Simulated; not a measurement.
# O2F4Sn4, a composed functional: a self-consistent calculation at fixed positions

Program: an electronic-structure code (development build), plane waves with its own PAW datasets. The cell is disordered. It was generated, and needn't be a real material.

## Input

Lengths are in Å, energies in eV and positions fractional. Keys for the starting density, mixing and convergence are left out.

```yaml
crystal:
  lattice:
    - [5.534792, -0.627473, 0.897894]
    - [0.750408, 6.603427, 0.399539]
    - [0.093391, 0.199732, 5.614929]
  atoms:
    - { symbol: O, position: [0.256641, 0.260699, 0.441014] }
    - { symbol: O, position: [0.640022, 0.241424, 0.505537] }
    - { symbol: F, position: [0.224744, 0.56298, 0.563906] }
    - { symbol: F, position: [0.244387, 0.835523, 0.286271] }
    - { symbol: F, position: [0.594099, 0.804885, 0.08626] }
    - { symbol: F, position: [0.982198, 0.061611, 0.357812] }
    - { symbol: Sn, position: [0.940242, 0.535847, 0.216275] }
    - { symbol: Sn, position: [0.969388, 0.080307, 0.868209] }
    - { symbol: Sn, position: [0.484304, 0.383691, 0.959235] }
    - { symbol: Sn, position: [0.59112, 0.821622, 0.596548] }
kpoints:
  mp_grid: { grid: [3, 3, 3], shift: [0.5, 0.5, 0.0] }
magnetization:
  spin_polarized: false
scf:
  occupations: { method: gaussian, width: 0.0751 }
  lower_state_search: "off"
hamiltonian:
  pseudopotentials: { kind: paw }
  xc:
    exchange: { pbe: { weight: 1.0, kappa: 0.756, mu: 0.221 } }
    correlation: pbesol
basis:
  ecutwfc: 420
```

## Result

- Free energy: -28499.8398 eV per cell, -2849.9840 eV per atom (its zero depends on the PAW datasets)
- Energy extrapolated to zero smearing: -28499.8297 eV per cell
- Valence electrons: 96
- k-points at the start of the run: 14
- Spin: not polarised

Electrons near each atom are the smooth valence density's integral over a sphere (radii in Å: O 0.95, F 0.96, Sn 1.40). The spheres may overlap, only waves up to 11 Å⁻¹ are summed, and the values aren't ionic charges.

| Atom | Electrons |
|---|---|
| O 1 | 5.21 |
| O 2 | 5.27 |
| F 3 | 6.56 |
| F 4 | 6.55 |
| F 5 | 6.58 |
| F 6 | 6.54 |
| Sn 7 | 11.84 |
| Sn 8 | 11.82 |
| Sn 9 | 11.88 |
| Sn 10 | 11.78 |

Long-wave Fourier components of the smooth valence density, as its integral over the cell times exp(-iG·r), in electrons:

| h k l | d, Å | Re | Im |
|---|---|---|---|
| 0 1 0 | 6.626 | 0.67 | 0.43 |
| 1 0 0 | 5.559 | -0.54 | 1.39 |
| 0 0 1 | 5.510 | -5.03 | -7.65 |
| 0 1 1 | 4.454 | 1.96 | 2.11 |
| 1 0 1 | 4.298 | -3.91 | -4.20 |
| 1 -1 0 | 4.273 | 8.19 | 12.8 |
| 1 1 0 | 4.244 | 4.51 | -0.64 |
| 0 1 -1 | 4.048 | -10.2 | -9.18 |
| 1 1 1 | 3.728 | 1.02 | 5.82 |
| 1 0 -1 | 3.616 | 3.68 | 17.3 |
| 1 -1 1 | 3.496 | -2.28 | 4.26 |
| 0 2 0 | 3.313 | -0.23 | 5.07 |
| 1 -1 -1 | 3.269 | 22.4 | -18.5 |
| 1 1 -1 | 3.087 | 12.1 | -9.18 |

This state isn't known to be the ground state.
